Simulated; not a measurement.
# LuCo3B2, r2SCAN: a self-consistent calculation at fixed positions

Program: an electronic-structure code (development build), plane waves with its own PAW datasets. The cell is a crystal's, with a point defect. It was generated, and needn't be a real material.

## Input

Lengths are in Å, energies in eV and positions fractional. Keys for the starting density, mixing and convergence are left out.

```yaml
crystal:
  lattice:
    - [5.028645, 0.059729, -0.049327]
    - [-2.462596, 4.41165, -0.020627]
    - [-0.030189, -0.032006, 2.99918]
  atoms:
    - { symbol: Lu, position: [0.016941, 0.947537, 0.930304] }
    - { symbol: Co, position: [0.335551, 0.657743, 0.931981] }
    - { symbol: B, position: [0.645295, 0.327815, 0.966741] }
    - { symbol: Co, position: [0.496678, 0.994181, 0.433262] }
    - { symbol: Co, position: [0.475715, 0.492858, 0.478863] }
    - { symbol: B, position: [0.942775, 0.487111, 0.487262] }
kpoints:
  mp_grid: { grid: [4, 4, 6], shift: [0.0, 0.0, 0.0] }
magnetization:
  spin_polarized: false
scf:
  occupations: { method: fermi_dirac, width: 0.0228 }
  lower_state_search: "off"
hamiltonian:
  pseudopotentials: { kind: paw }
  xc: r2scan
basis:
  ecutwfc: 500
```

## Result

- Free energy: -30448.7683 eV per cell, -5074.7947 eV per atom (its zero depends on the PAW datasets)
- Energy extrapolated to zero smearing: -30448.7622 eV per cell
- Valence electrons: 82
- k-points at the start of the run: 52
- Spin: not polarised

Electrons near each atom are the smooth valence density's integral over a sphere (radii in Å: Lu 1.40, Co 1.39, B 1.15). The spheres may overlap, only waves up to 11 Å⁻¹ are summed, and the values aren't ionic charges.

| Atom | Electrons |
|---|---|
| Lu 1 | 23.12 |
| Co 2 | 18.22 |
| B 3 | 2.94 |
| Co 4 | 17.55 |
| Co 5 | 17.96 |
| B 6 | 2.71 |

Long-wave Fourier components of the smooth valence density, as its integral over the cell times exp(-iG·r), in electrons:

| h k l | d, Å | Re | Im |
|---|---|---|---|
| 0 1 0 | 4.440 | 8.40 | 16.8 |
| 1 0 0 | 4.419 | -15.6 | -15.0 |
| 1 -1 0 | 4.332 | 9.20 | 3.79 |
| 0 0 1 | 2.998 | 3.04 | 5.93 |
| 1 1 0 | 2.577 | 26.6 | 5.30 |
| 1 -2 0 | 2.525 | 1.40 | -12.0 |
| 2 -1 0 | 2.513 | 24.9 | -12.1 |
| 1 0 -1 | 2.513 | 24.2 | -18.0 |
| 0 1 -1 | 2.509 | 14.6 | 12.1 |
| 1 -1 -1 | 2.473 | 8.69 | -5.33 |
| 0 1 1 | 2.461 | 2.92 | 12.7 |
| 1 -1 1 | 2.458 | 6.42 | 8.32 |
| 1 0 1 | 2.450 | 32.3 | 1.91 |
| 0 2 0 | 2.220 | 27.7 | 1.22 |

This state isn't known to be the ground state.
